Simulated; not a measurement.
# GaY2Cr4Mo3, PBE: a self-consistent calculation at fixed positions

Program: an electronic-structure code (development build), plane waves with its own PAW datasets. The system is an isolated atom, molecule or cluster in a periodic box.

## Input

Lengths are in Å, energies in eV and positions fractional. Keys for the starting density, mixing and convergence are left out.

```yaml
crystal:
  lattice:
    - [16.595174, 0.0, 0.0]
    - [0.0, 13.192637, 0.0]
    - [0.0, 0.0, 15.304811]
  atoms:
    - { symbol: Ga, position: [0.445572041, 0.446032403, 0.524668538] }
    - { symbol: "Y", position: [0.32234353, 0.57568944, 0.477956268] }
    - { symbol: Cr, position: [0.317173185, 0.590712674, 0.640612521] }
    - { symbol: Mo, position: [0.438291407, 0.591348156, 0.644328376] }
    - { symbol: Cr, position: [0.558606301, 0.597554997, 0.649939207] }
    - { symbol: Mo, position: [0.682826815, 0.601024094, 0.656085654] }
    - { symbol: "Y", position: [0.318110381, 0.398975906, 0.647973069] }
    - { symbol: Cr, position: [0.330575429, 0.467819885, 0.343914346] }
    - { symbol: Mo, position: [0.453676215, 0.472077903, 0.348599031] }
    - { symbol: Cr, position: [0.576453464, 0.474808417, 0.361406392] }
kpoints:
  mp_grid: { grid: [1, 1, 1], shift: [0.0, 0.0, 0.0] }
magnetization:
  spin_polarized: false
scf:
  occupations: { method: fermi_dirac }
  lower_state_search: "off"
hamiltonian:
  pseudopotentials: { kind: paw }
  xc: pbe
basis:
  ecutwfc: 420
```

## Result

- Free energy: -39826.6657 eV per cell, -3982.6666 eV per atom (its zero depends on the PAW datasets)
- Energy extrapolated to zero smearing: -39826.2662 eV per cell
- Valence electrons: 133
- k-points at the start of the run: 1
- Spin: not polarised

Electrons near each atom are the smooth valence density's integral over a sphere (radii in Å: Ga 1.40, Y 1.40, Cr 1.40, Mo 1.40). The spheres may overlap, only waves up to 11 Å⁻¹ are summed, and the values aren't ionic charges.

| Atom | Electrons |
|---|---|
| Ga 1 | 11.96 |
| Y 2 | 9.17 |
| Cr 3 | 14.10 |
| Mo 4 | 13.47 |
| Cr 5 | 14.37 |
| Mo 6 | 12.64 |
| Y 7 | 8.93 |
| Cr 8 | 13.75 |
| Mo 9 | 13.21 |
| Cr 10 | 13.47 |

Long-wave Fourier components of the smooth valence density, as its integral over the cell times exp(-iG·r), in electrons:

| h k l | d, Å | Re | Im |
|---|---|---|---|
| 1 0 0 | 16.595 | -90.2 | -33.3 |
| 0 0 1 | 15.305 | -86.6 | 19.7 |
| 0 1 0 | 13.193 | -115 | 17.8 |
| 1 0 1 | 11.251 | 57.3 | 16.5 |
| 1 0 -1 | 11.251 | 61.3 | 33.3 |
| 1 1 0 | 10.327 | 73.6 | 19.2 |
| 1 -1 0 | 10.327 | 84.0 | 39.9 |
| 0 1 1 | 9.993 | 51.3 | -21.2 |
| 0 1 -1 | 9.993 | 99.0 | 0.17 |
| 1 1 1 | 8.560 | -31.0 | -17.6 |
| 1 1 -1 | 8.560 | -70.4 | -15.6 |
| 1 -1 1 | 8.560 | -68.1 | -20.3 |
| 1 -1 -1 | 8.560 | -38.6 | -34.1 |
| 2 0 0 | 8.298 | 10.8 | 30.6 |

This state isn't known to be the ground state.
